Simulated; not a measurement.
# CuBN8, a composed functional: a self-consistent calculation at fixed positions

Program: an electronic-structure code (development build), plane waves with its own PAW datasets. The cell is a known structure type with other elements put in, then strained and with its atoms displaced. It was generated, and needn't be a real material.

## Input

Lengths are in Å, energies in eV and positions fractional. Keys for the starting density, mixing and convergence are left out.

```yaml
crystal:
  lattice:
    - [5.688849, 0.096834, 0.086521]
    - [0.096834, 5.661271, 0.091925]
    - [0.086521, 0.091925, 5.538108]
  atoms:
    - { symbol: Cu, position: [0.517104, 0.502312, 0.505856] }
    - { symbol: B, position: [0.001959, 0.998787, 0.982916] }
    - { symbol: "N", position: [0.829985, 0.156361, 0.179391] }
    - { symbol: "N", position: [0.168653, 0.190965, 0.840822] }
    - { symbol: "N", position: [0.162889, 0.833989, 0.188432] }
    - { symbol: "N", position: [0.838196, 0.82243, 0.829215] }
    - { symbol: "N", position: [0.714382, 0.288293, 0.278221] }
    - { symbol: "N", position: [0.298451, 0.274731, 0.708292] }
    - { symbol: "N", position: [0.302531, 0.719124, 0.278478] }
    - { symbol: "N", position: [0.707224, 0.739256, 0.707036] }
kpoints:
  mp_grid: { grid: [3, 3, 3], shift: [0.5, 0.5, 0.5] }
magnetization:
  spin_polarized: false
scf:
  occupations: { method: fermi_dirac }
  lower_state_search: "off"
hamiltonian:
  pseudopotentials: { kind: paw }
  xc:
    exchange: { pbe: { weight: 1.0, kappa: 0.996, mu: 0.1996 } }
    correlation: pbe
basis:
  ecutwfc: 420
```

## Result

- Free energy: -9832.2667 eV per cell, -983.2267 eV per atom (its zero depends on the PAW datasets)
- Energy extrapolated to zero smearing: -9832.1315 eV per cell
- Valence electrons: 62
- k-points at the start of the run: 14
- Spin: not polarised

Electrons near each atom are the smooth valence density's integral over a sphere (radii in Å: Cu 1.40, B 1.15, N 1.02). The spheres may overlap, only waves up to 11 Å⁻¹ are summed, and the values aren't ionic charges.

| Atom | Electrons |
|---|---|
| Cu 1 | 18.42 |
| B 2 | 3.19 |
| N 3 | 5.64 |
| N 4 | 5.66 |
| N 5 | 5.62 |
| N 6 | 5.59 |
| N 7 | 5.55 |
| N 8 | 5.55 |
| N 9 | 5.53 |
| N 10 | 5.48 |

Long-wave Fourier components of the smooth valence density, as its integral over the cell times exp(-iG·r), in electrons:

| h k l | d, Å | Re | Im |
|---|---|---|---|
| 1 0 0 | 5.684 | -11.1 | 2.00 |
| 0 1 0 | 5.657 | -9.87 | 0.36 |
| 0 0 1 | 5.534 | -11.0 | 0.33 |
| 1 1 0 | 4.078 | 21.7 | -1.43 |
| 1 0 1 | 4.026 | 22.4 | -2.44 |
| 0 1 1 | 4.021 | 21.8 | -1.31 |
| 1 -1 0 | 3.944 | 22.7 | -0.94 |
| 1 0 -1 | 3.907 | 22.2 | -1.25 |
| 0 1 -1 | 3.894 | 21.2 | -0.06 |
| 1 1 1 | 3.355 | -13.3 | -20.5 |
| 1 1 -1 | 3.215 | -11.5 | 23.6 |
| 1 -1 -1 | 3.214 | -12.0 | -20.3 |
| 1 -1 1 | 3.210 | -12.1 | 23.3 |
| 2 0 0 | 2.842 | -1.48 | -2.34 |

This state isn't known to be the ground state.
